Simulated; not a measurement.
# SrSnHGaBa2Mn2F8, a composed functional: a self-consistent calculation at fixed positions

Program: an electronic-structure code (development build), plane waves with its own PAW datasets. The cell is a stack of two films. It was generated, and needn't be a real material.

## Input

Lengths are in Å, energies in eV and positions fractional. Keys for the starting density, mixing and convergence are left out.

```yaml
crystal:
  lattice:
    - [6.413572, 0.011509, 0.00903]
    - [0.738241, 4.234458, -0.004612]
    - [0.015219, -0.014455, 10.856026]
  atoms:
    - { symbol: Sr, position: [0.460302, 0.801466, 0.123454] }
    - { symbol: Sn, position: [0.87186, 0.096998, 0.159873] }
    - { symbol: H, position: [0.298395, 0.398584, 0.206796] }
    - { symbol: Ga, position: [0.079526, 0.495302, 0.104553] }
    - { symbol: Ba, position: [0.251877, 0.392374, 0.685742] }
    - { symbol: Ba, position: [0.749975, 0.910136, 0.930128] }
    - { symbol: Mn, position: [0.702512, 0.904749, 0.595339] }
    - { symbol: Mn, position: [0.217359, 0.893256, 0.372573] }
    - { symbol: F, position: [0.991689, 0.897289, 0.698136] }
    - { symbol: F, position: [0.479354, 0.403556, 0.912687] }
    - { symbol: F, position: [0.512295, 0.901148, 0.743003] }
    - { symbol: F, position: [0.014439, 0.389989, 0.873465] }
    - { symbol: F, position: [0.37425, 0.89306, 0.527558] }
    - { symbol: F, position: [0.865823, 0.890751, 0.435337] }
    - { symbol: F, position: [0.686413, 0.39907, 0.586825] }
    - { symbol: F, position: [0.187726, 0.396962, 0.373938] }
kpoints:
  mp_grid: { grid: [3, 4, 2], shift: [0.0, 0.0, 0.0] }
magnetization:
  spin_polarized: true
scf:
  occupations: { method: fermi_dirac }
hamiltonian:
  pseudopotentials: { kind: paw }
  xc: { exchange: slater, correlation: lyp }
basis:
  ecutwfc: 420
```

## Result

- Free energy: -38249.8810 eV per cell, -2390.6176 eV per atom (its zero depends on the PAW datasets)
- Energy extrapolated to zero smearing: -38249.8212 eV per cell
- Valence electrons: 144
- k-points at the start of the run: 14
- Spin: collinear
- Total spin moment of the cell: about -0.3 μB

Electrons near each atom are the smooth valence density's integral over a sphere (radii in Å: Sr 1.40, Sn 1.40, H 0.66, Ga 1.40, Ba 1.40, Mn 1.40, F 0.96). The spheres may overlap, only waves up to 11 Å⁻¹ are summed, and the values aren't ionic charges. The spin moments are the program's own, from other spheres that don't overlap.

| Atom | Electrons | Spin moment, μB |
|---|---|---|
| Sr 1 | 8.12 | 0.00 |
| Sn 2 | 12.48 | -0.02 |
| H 3 | 0.59 | 0.00 |
| Ga 4 | 12.17 | 0.00 |
| Ba 5 | 7.33 | 0.00 |
| Ba 6 | 7.48 | -0.01 |
| Mn 7 | 14.19 | -3.88 |
| Mn 8 | 14.01 | 3.69 |
| F 9 | 6.64 | -0.05 |
| F 10 | 6.61 | 0.00 |
| F 11 | 6.68 | -0.04 |
| F 12 | 6.62 | 0.00 |
| F 13 | 6.67 | 0.03 |
| F 14 | 6.60 | -0.01 |
| F 15 | 6.62 | -0.08 |
| F 16 | 6.61 | 0.06 |

Long-wave Fourier components of the smooth valence density, as its integral over the cell times exp(-iG·r), in electrons:

| h k l | d, Å | Re | Im |
|---|---|---|---|
| 0 0 1 | 10.856 | -9.14 | 2.70 |
| 1 0 0 | 6.316 | 9.31 | -0.33 |
| 1 0 1 | 5.467 | -9.28 | -12.5 |
| 1 0 -1 | 5.452 | 22.3 | 20.3 |
| 0 0 2 | 5.428 | 6.06 | -17.0 |
| 0 1 0 | 4.233 | 18.7 | 13.2 |
| 1 0 2 | 4.123 | 15.6 | 11.8 |
| 1 0 -2 | 4.110 | -27.6 | 5.61 |
| 0 1 -1 | 3.947 | -21.8 | -13.8 |
| 0 1 1 | 3.940 | -22.7 | -15.7 |
| 1 1 0 | 3.838 | -7.39 | 10.9 |
| 1 1 -1 | 3.619 | 2.51 | 15.6 |
| 0 0 3 | 3.619 | -3.03 | -8.01 |
| 1 1 1 | 3.618 | -9.69 | -9.59 |

This state isn't known to be the ground state.
